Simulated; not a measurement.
# SmPt3, r2SCAN: a self-consistent calculation at fixed positions

Program: an electronic-structure code (development build), plane waves with its own PAW datasets. The cell is strained, with displaced atoms. It was generated, and needn't be a real material.

## Input

Lengths are in Å, energies in eV and positions fractional. Keys for the starting density, mixing and convergence are left out.

```yaml
crystal:
  lattice:
    - [4.004673, 0.000907, -0.000143]
    - [0.000907, 3.983523, -0.00278]
    - [-0.000143, -0.00278, 3.965954]
  atoms:
    - { symbol: Sm, position: [0.989589, 0.016652, 0.98763] }
    - { symbol: Pt, position: [0.013839, 0.477594, 0.493475] }
    - { symbol: Pt, position: [0.483917, 0.015741, 0.48943] }
    - { symbol: Pt, position: [0.501181, 0.493877, 0.987948] }
kpoints:
  mp_grid: { grid: [5, 5, 5], shift: [0.0, 0.0, 0.5] }
magnetization:
  spin_polarized: false
scf:
  occupations: { method: cold, width: 0.1509 }
hamiltonian:
  pseudopotentials: { kind: paw }
  xc: r2scan
basis:
  ecutwfc: 500
```

## Result

- Free energy: -45866.0772 eV per cell, -11466.5193 eV per atom (its zero depends on the PAW datasets)
- Energy extrapolated to zero smearing: -45866.0816 eV per cell
- Valence electrons: 70
- k-points at the start of the run: 63
- Spin: not polarised

Electrons near each atom are the smooth valence density's integral over a sphere (radii in Å: Sm 1.40, Pt 1.40). The spheres may overlap, only waves up to 11 Å⁻¹ are summed, and the values aren't ionic charges.

| Atom | Electrons |
|---|---|
| Sm 1 | 14.17 |
| Pt 2 | 17.27 |
| Pt 3 | 17.26 |
| Pt 4 | 17.25 |

Long-wave Fourier components of the smooth valence density, as its integral over the cell times exp(-iG·r), in electrons:

| h k l | d, Å | Re | Im |
|---|---|---|---|
| 1 0 0 | 4.005 | -2.45 | -1.70 |
| 0 1 0 | 3.983 | -2.42 | -4.88 |
| 0 0 1 | 3.966 | -2.46 | 0.43 |
| 1 1 0 | 2.825 | -2.17 | -0.61 |
| 1 -1 0 | 2.824 | -1.83 | 1.19 |
| 1 0 -1 | 2.818 | -2.04 | 2.41 |
| 1 0 1 | 2.818 | -2.36 | 2.64 |
| 0 1 -1 | 2.812 | -2.20 | 1.61 |
| 0 1 1 | 2.809 | -2.24 | 0.79 |
| 1 1 -1 | 2.302 | 30.1 | -1.48 |
| 1 -1 1 | 2.301 | 29.6 | 2.38 |
| 1 1 1 | 2.300 | 30.1 | 2.40 |
| 1 -1 -1 | 2.299 | 29.7 | -1.46 |
| 2 0 0 | 2.002 | 23.9 | 0.72 |

This state isn't known to be the ground state.
